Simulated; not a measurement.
# Zn2Al4Se8, PBE: a self-consistent calculation at fixed positions

Program: an electronic-structure code (development build), plane waves with its own PAW datasets. The cell is disordered. It was generated, and needn't be a real material.

## Input

Lengths are in Å, energies in eV and positions fractional. Keys for the starting density, mixing and convergence are left out.

```yaml
crystal:
  lattice:
    - [7.379264, 0.545913, 1.013773]
    - [0.52373, 7.00767, -1.347206]
    - [-0.260426, -0.020634, 6.931622]
  atoms:
    - { symbol: Zn, position: [0.753343, 0.345239, 0.097044] }
    - { symbol: Zn, position: [0.386493, 0.542036, 0.058243] }
    - { symbol: Al, position: [0.926423, 0.028453, 0.754197] }
    - { symbol: Al, position: [0.534148, 0.178933, 0.760094] }
    - { symbol: Se, position: [0.973288, 0.996251, 0.168449] }
    - { symbol: Se, position: [0.48826, 0.508002, 0.463154] }
    - { symbol: Se, position: [0.589363, 0.922729, 0.20391] }
    - { symbol: Se, position: [0.273646, 0.227738, 0.247978] }
    - { symbol: Se, position: [0.866618, 0.682682, 0.363129] }
    - { symbol: Se, position: [0.275319, 0.846581, 0.842099] }
    - { symbol: Se, position: [0.005246, 0.58862, 0.933127] }
    - { symbol: Se, position: [0.847962, 0.349345, 0.553711] }
    - { symbol: Al, position: [0.673965, 0.739304, 0.773283] }
    - { symbol: Al, position: [0.21782, 0.832889, 0.422365] }
kpoints:
  mp_grid: { grid: [3, 3, 3], shift: [0.5, 0.5, 0.0] }
magnetization:
  spin_polarized: false
scf:
  occupations: { method: fermi_dirac }
  lower_state_search: "off"
hamiltonian:
  pseudopotentials: { kind: paw }
  xc: pbe
basis:
  ecutwfc: 420
```

## Result

- Free energy: -52536.1352 eV per cell, -3752.5811 eV per atom (its zero depends on the PAW datasets)
- Energy extrapolated to zero smearing: -52535.9649 eV per cell
- Valence electrons: 164
- k-points at the start of the run: 14
- Spin: not polarised

Electrons near each atom are the smooth valence density's integral over a sphere (radii in Å: Zn 1.40, Al 1.40, Se 1.40). The spheres may overlap, only waves up to 11 Å⁻¹ are summed, and the values aren't ionic charges.

| Atom | Electrons |
|---|---|
| Zn 1 | 10.85 |
| Zn 2 | 10.86 |
| Al 3 | 1.66 |
| Al 4 | 1.57 |
| Se 5 | 14.69 |
| Se 6 | 14.72 |
| Se 7 | 14.67 |
| Se 8 | 14.62 |
| Se 9 | 14.72 |
| Se 10 | 14.74 |
| Se 11 | 14.70 |
| Se 12 | 14.71 |
| Al 13 | 1.60 |
| Al 14 | 1.60 |

Long-wave Fourier components of the smooth valence density, as its integral over the cell times exp(-iG·r), in electrons:

| h k l | d, Å | Re | Im |
|---|---|---|---|
| 1 0 0 | 7.358 | 7.10 | 7.71 |
| 0 1 0 | 6.950 | -16.6 | 10.1 |
| 0 0 1 | 6.752 | 13.2 | -37.7 |
| 1 1 0 | 5.450 | 8.82 | -7.48 |
| 0 1 -1 | 5.441 | 23.5 | 21.2 |
| 1 0 1 | 5.316 | 18.0 | -11.7 |
| 1 -1 0 | 4.731 | -1.33 | -11.2 |
| 1 0 -1 | 4.692 | -4.32 | -22.6 |
| 0 1 1 | 4.407 | 4.06 | 0.31 |
| 1 1 -1 | 4.396 | -9.43 | -5.64 |
| 1 -1 1 | 4.354 | -9.87 | -33.4 |
| 1 1 1 | 4.101 | 14.7 | 28.1 |
| 2 0 0 | 3.679 | 4.44 | 33.7 |
| 1 -1 -1 | 3.525 | -21.7 | 40.4 |

This state isn't known to be the ground state.
